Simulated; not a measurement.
# O10Mo2ScLi2, a composed functional: a self-consistent calculation at fixed positions

Program: an electronic-structure code (development build), plane waves with its own PAW datasets. The cell is a known structure type with other elements put in, at an estimated volume. It was generated, and needn't be a real material.

## Input

Lengths are in Å, energies in eV and positions fractional. Keys for the starting density, mixing and convergence are left out.

```yaml
crystal:
  lattice:
    - [5.3278492, 0.0, 0.0]
    - [-1.41757331, 5.63487164, 0.0]
    - [-1.51056533, -3.04260955, 7.50491586]
  atoms:
    - { symbol: O, position: [0.209, 0.2081, 0.8464] }
    - { symbol: O, position: [0.791, 0.7919, 0.1536] }
    - { symbol: Mo, position: [0.08559, 0.34926, 0.69889] }
    - { symbol: Mo, position: [0.91441, 0.65074, 0.30111] }
    - { symbol: Sc, position: [0.0, 0.0, 0.0] }
    - { symbol: O, position: [0.3108, 0.0628, 0.1587] }
    - { symbol: O, position: [0.6892, 0.9372, 0.8413] }
    - { symbol: O, position: [0.3096, 0.4277, 0.5812] }
    - { symbol: O, position: [0.6904, 0.5723, 0.4188] }
    - { symbol: Li, position: [0.4796, 0.2157, 0.4253] }
    - { symbol: Li, position: [0.5204, 0.7843, 0.5747] }
    - { symbol: O, position: [0.0287, 0.6292, 0.8257] }
    - { symbol: O, position: [0.9713, 0.3708, 0.1743] }
    - { symbol: O, position: [0.7821, 0.1364, 0.5488] }
    - { symbol: O, position: [0.2179, 0.8636, 0.4512] }
kpoints:
  mp_grid: { grid: [4, 4, 3], shift: [0.0, 0.5, 0.5] }
magnetization:
  spin_polarized: false
scf:
  occupations: { method: fermi_dirac }
  lower_state_search: "off"
hamiltonian:
  pseudopotentials: { kind: paw }
  xc: { exchange: pbe, correlation: pbe }
basis:
  ecutwfc: 420
```

## Result

- Free energy: -18133.0596 eV per cell, -1208.8706 eV per atom (its zero depends on the PAW datasets)
- Energy extrapolated to zero smearing: -18132.8098 eV per cell
- Valence electrons: 105
- k-points at the start of the run: 24
- Spin: not polarised

Electrons near each atom are the smooth valence density's integral over a sphere (radii in Å: O 0.95, Mo 1.40, Sc 1.40, Li 1.40). The spheres may overlap, only waves up to 11 Å⁻¹ are summed, and the values aren't ionic charges.

| Atom | Electrons |
|---|---|
| O 1 | 5.67 |
| O 2 | 5.67 |
| Mo 3 | 14.59 |
| Mo 4 | 14.59 |
| Sc 5 | 10.61 |
| O 6 | 5.48 |
| O 7 | 5.48 |
| O 8 | 5.75 |
| O 9 | 5.75 |
| Li 10 | 3.26 |
| Li 11 | 3.26 |
| O 12 | 5.70 |
| O 13 | 5.70 |
| O 14 | 5.75 |
| O 15 | 5.75 |

Long-wave Fourier components of the smooth valence density, as its integral over the cell times exp(-iG·r), in electrons:

| h k l | d, Å | Re | Im |
|---|---|---|---|
| 0 0 1 | 7.505 | -5.67 | 0.00 |
| 0 1 -1 | 5.326 | -0.44 | 0.00 |
| 0 1 0 | 5.222 | -0.30 | 0.00 |
| 1 0 0 | 4.957 | 29.7 | 0.00 |
| 1 0 -1 | 4.807 | -1.16 | 0.00 |
| 1 -1 0 | 4.368 | 9.41 | 0.00 |
| 1 -1 1 | 3.888 | -18.5 | 0.00 |
| 0 1 -2 | 3.797 | 30.5 | 0.00 |
| 0 0 2 | 3.752 | -4.63 | 0.00 |
| 0 1 1 | 3.686 | 29.3 | 0.00 |
| 1 0 1 | 3.686 | 22.9 | 0.00 |
| 1 -1 -1 | 3.672 | 36.7 | 0.00 |
| 1 0 -2 | 3.506 | -7.37 | 0.00 |
| 1 1 -1 | 3.415 | 1.88 | 0.00 |

This state isn't known to be the ground state.
